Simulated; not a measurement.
# NaHoSe2, a composed functional: a self-consistent calculation at fixed positions

Program: an electronic-structure code (development build), plane waves with its own PAW datasets. The cell is a known structure type with other elements put in, at an estimated volume. It was generated, and needn't be a real material.

## Input

Lengths are in Å, energies in eV and positions fractional. Keys for the starting density, mixing and convergence are left out.

```yaml
crystal:
  lattice:
    - [2.028257, 3.513042, 0.0]
    - [-2.028257, 3.513042, 0.0]
    - [0.0, -2.342025, 6.923512]
  atoms:
    - { symbol: Na, position: [0.0, 0.0, 0.0] }
    - { symbol: Ho, position: [0.5, 0.5, 0.5], spin: 4.0 }
    - { symbol: Se, position: [0.24238, 0.24238, 0.72714] }
    - { symbol: Se, position: [0.75762, 0.75762, 0.27286] }
kpoints:
  mp_grid: { grid: [3, 3, 2], shift: [0, 0, 0] }
magnetization:
  spin_polarized: true
scf:
  occupations: { method: fermi_dirac }
hamiltonian:
  pseudopotentials: { kind: paw }
  xc:
    exchange: pbe
    correlation: pbe
    exx: { coeff: 0.165, omega: 0.162 }
basis:
  ecutwfc: 420
```

## Result

- Free energy: -23753.2410 eV per cell, -5938.3103 eV per atom (its zero depends on the PAW datasets)
- Energy extrapolated to zero smearing: -23753.2410 eV per cell
- Valence electrons: 62
- Spin: collinear
- Total spin moment of the cell: about 4.0 μB

Electrons near each atom are the smooth valence density's integral over a sphere (radii in Å: Na 1.40, Ho 1.40, Se 1.40). The spheres may overlap, only waves up to 11 Å⁻¹ are summed, and the values aren't ionic charges. The spin moments are the program's own, from other spheres that don't overlap.

| Atom | Electrons | Spin moment, μB |
|---|---|---|
| Na 1 | 8.25 | 0.00 |
| Ho 2 | 18.70 | 3.97 |
| Se 3 | 15.18 | 0.00 |
| Se 4 | 15.18 | 0.00 |

Long-wave Fourier components of the smooth valence density, as its integral over the cell times exp(-iG·r), in electrons:

| h k l | d, Å | Re | Im |
|---|---|---|---|
| 0 0 1 | 6.923 | -14.8 | 0.00 |
| 1 1 -1 | 3.464 | -6.44 | 0.00 |
| 0 1 0 | 3.464 | -6.44 | 0.00 |
| 1 0 0 | 3.464 | -6.44 | 0.00 |
| 0 0 2 | 3.462 | -1.26 | 0.00 |
| 1 1 0 | 3.328 | -2.08 | 0.00 |
| 0 1 -1 | 3.328 | -2.08 | 0.00 |
| 1 0 -1 | 3.328 | -2.08 | 0.00 |
| 0 1 1 | 2.910 | 40.7 | 0.00 |
| 1 1 -2 | 2.910 | 40.7 | 0.00 |
| 1 0 1 | 2.910 | 40.7 | 0.00 |
| 0 1 -2 | 2.682 | -1.16 | 0.00 |
| 1 1 1 | 2.682 | -1.16 | 0.00 |
| 1 0 -2 | 2.682 | -1.16 | 0.00 |

This state isn't known to be the ground state. An open f shell has many self-consistent states, and a run often ends in a higher one.
